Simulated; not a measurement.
# F10Co2, a composed functional: a self-consistent calculation at fixed positions

Program: an electronic-structure code (development build), plane waves with its own PAW datasets. The cell is a known structure type with other elements put in, then strained and with its atoms displaced. It was generated, and needn't be a real material.

## Input

Lengths are in Å, energies in eV and positions fractional. Keys for the starting density, mixing and convergence are left out.

```yaml
crystal:
  lattice:
    - [4.796526, -0.046615, -0.01249]
    - [-0.056772, 6.081241, 0.033214]
    - [-0.013244, 0.028917, 5.151973]
  atoms:
    - { symbol: F, position: [0.261835, 0.377434, 0.394629] }
    - { symbol: F, position: [0.745607, 0.381345, 0.103721] }
    - { symbol: F, position: [0.723274, 0.632025, 0.601195] }
    - { symbol: F, position: [0.255112, 0.617223, 0.882187] }
    - { symbol: F, position: [0.994813, 0.174265, 0.241257] }
    - { symbol: F, position: [0.014206, 0.830283, 0.75152] }
    - { symbol: F, position: [0.211313, 0.108119, 0.929975] }
    - { symbol: F, position: [0.785311, 0.101711, 0.558353] }
    - { symbol: F, position: [0.794051, 0.895275, 0.074532] }
    - { symbol: F, position: [0.23307, 0.88708, 0.436743] }
    - { symbol: Co, position: [0.5039, 0.686887, 0.25078], spin: 3.0 }
    - { symbol: Co, position: [0.496792, 0.316873, 0.76262], spin: -3.0 }
kpoints:
  mp_grid: { grid: [4, 3, 4], shift: [0.5, 0.0, 0.5] }
magnetization:
  spin_polarized: true
scf:
  occupations: { method: fermi_dirac }
hamiltonian:
  pseudopotentials: { kind: paw }
  xc: { exchange: { slater: 0.86, pbe: 0.14 }, correlation: pbe }
basis:
  ecutwfc: 420
```

## Result

- Free energy: -17947.0291 eV per cell, -1495.5858 eV per atom (its zero depends on the PAW datasets)
- Energy extrapolated to zero smearing: -17946.8248 eV per cell
- Valence electrons: 104
- k-points at the start of the run: 24
- Spin: collinear
- Total spin moment of the cell: about 4.2 μB

Electrons near each atom are the smooth valence density's integral over a sphere (radii in Å: F 0.96, Co 1.39). The spheres may overlap, only waves up to 11 Å⁻¹ are summed, and the values aren't ionic charges. The spin moments are the program's own, from other spheres that don't overlap.

| Atom | Electrons | Spin moment, μB |
|---|---|---|
| F 1 | 6.50 | 0.16 |
| F 2 | 6.50 | 0.12 |
| F 3 | 6.51 | 0.25 |
| F 4 | 6.49 | 0.26 |
| F 5 | 6.29 | 0.93 |
| F 6 | 6.29 | 0.96 |
| F 7 | 6.47 | 0.02 |
| F 8 | 6.44 | 0.22 |
| F 9 | 6.46 | 0.50 |
| F 10 | 6.47 | 0.50 |
| Co 11 | 15.79 | 2.86 |
| Co 12 | 15.72 | -2.70 |

Long-wave Fourier components of the smooth valence density, as its integral over the cell times exp(-iG·r), in electrons:

| h k l | d, Å | Re | Im |
|---|---|---|---|
| 0 1 0 | 6.080 | -4.30 | 0.54 |
| 0 0 1 | 5.152 | 0.69 | -0.09 |
| 1 0 0 | 4.796 | -13.2 | -0.53 |
| 0 1 1 | 3.952 | 9.75 | -2.64 |
| 0 1 -1 | 3.909 | -10.9 | -1.82 |
| 1 -1 0 | 3.801 | 21.5 | 1.30 |
| 1 1 0 | 3.731 | 20.9 | -0.57 |
| 1 0 -1 | 3.519 | -1.22 | 0.39 |
| 1 0 1 | 3.502 | 3.54 | 0.04 |
| 1 -1 -1 | 3.074 | -29.0 | -2.40 |
| 1 -1 1 | 3.043 | 30.7 | -1.66 |
| 0 2 0 | 3.040 | -17.1 | 0.73 |
| 1 1 1 | 3.026 | -29.3 | 1.84 |
| 1 1 -1 | 3.018 | 30.1 | -0.09 |

A later search on this cell and these settings reached a state 9.8 meV per atom lower, so the state above isn't the ground state.
